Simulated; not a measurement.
# TeClCu3Se3, PBEsol: a self-consistent calculation at fixed positions

Program: an electronic-structure code (development build), plane waves with its own PAW datasets. The cell is a known structure type with other elements put in, then strained and with its atoms displaced. It was generated, and needn't be a real material.

## Input

Lengths are in Å, energies in eV and positions fractional. Keys for the starting density, mixing and convergence are left out.

```yaml
crystal:
  lattice:
    - [3.490126, 2.122328, 3.420444]
    - [-3.865675, 2.201523, 3.770528]
    - [-0.119189, -4.097543, 3.456801]
  atoms:
    - { symbol: Te, position: [0.248715, 0.247638, 0.245958] }
    - { symbol: Cl, position: [0.572832, 0.571671, 0.571809] }
    - { symbol: Cu, position: [0.775143, 0.195663, 0.764783], spin: 1, spin_axis: [-0.55517, 0.23386, 0.79818] }
    - { symbol: Cu, position: [0.760953, 0.760701, 0.199021], spin: 1, spin_axis: [-0.76035, -0.45579, 0.46273] }
    - { symbol: Cu, position: [0.197204, 0.771289, 0.76865], spin: 1, spin_axis: [0.58273, 0.81196, 0.03385] }
    - { symbol: Se, position: [0.967488, 0.461433, 0.972108] }
    - { symbol: Se, position: [0.974879, 0.972976, 0.464018] }
    - { symbol: Se, position: [0.463569, 0.976058, 0.974177] }
kpoints:
  mp_grid: { grid: [4, 3, 4], shift: [0.0, 0.5, 0.0] }
magnetization:
  noncollinear: true
  spin_orbit: false
scf:
  occupations: { method: fermi_dirac, width: 0.0561 }
hamiltonian:
  pseudopotentials: { kind: paw }
  xc: pbesol
basis:
  ecutwfc: 420
```

## Result

- Free energy: -44001.5611 eV per cell, -5500.1951 eV per atom (its zero depends on the PAW datasets)
- Energy extrapolated to zero smearing: -44001.5610 eV per cell
- Valence electrons: 128
- k-points at the start of the run: 48
- Spin: spinor wavefunctions, with every site's spin moment under 0.01 μB

Electrons near each atom are the smooth valence density's integral over a sphere (radii in Å: Te 1.40, Cl 1.28, Cu 1.40, Se 1.40). The spheres may overlap, only waves up to 11 Å⁻¹ are summed, and the values aren't ionic charges.

| Atom | Electrons |
|---|---|
| Te 1 | 14.37 |
| Cl 2 | 6.27 |
| Cu 3 | 18.73 |
| Cu 4 | 18.80 |
| Cu 5 | 18.80 |
| Se 6 | 15.37 |
| Se 7 | 15.36 |
| Se 8 | 15.37 |

Long-wave Fourier components of the smooth valence density, as its integral over the cell times exp(-iG·r), in electrons:

| h k l | d, Å | Re | Im |
|---|---|---|---|
| 0 1 0 | 5.730 | 18.6 | 8.58 |
| 0 0 1 | 5.291 | 18.2 | 8.96 |
| 1 0 0 | 5.266 | 18.3 | 9.28 |
| 0 1 1 | 4.172 | -4.05 | 1.70 |
| 1 1 0 | 4.131 | -3.95 | -1.81 |
| 1 0 1 | 3.886 | -4.10 | 2.62 |
| 1 -1 0 | 3.665 | -9.05 | -0.29 |
| 0 1 -1 | 3.654 | -10.0 | -1.32 |
| 1 0 -1 | 3.595 | -9.97 | -1.72 |
| 1 1 1 | 3.535 | -37.1 | 41.6 |
| 1 -1 -1 | 3.057 | -33.0 | 53.4 |
| 1 1 -1 | 3.034 | -33.3 | -55.4 |
| 1 -1 1 | 2.971 | -33.2 | -53.4 |
| 0 2 0 | 2.865 | -16.5 | 5.40 |

This state isn't known to be the ground state.
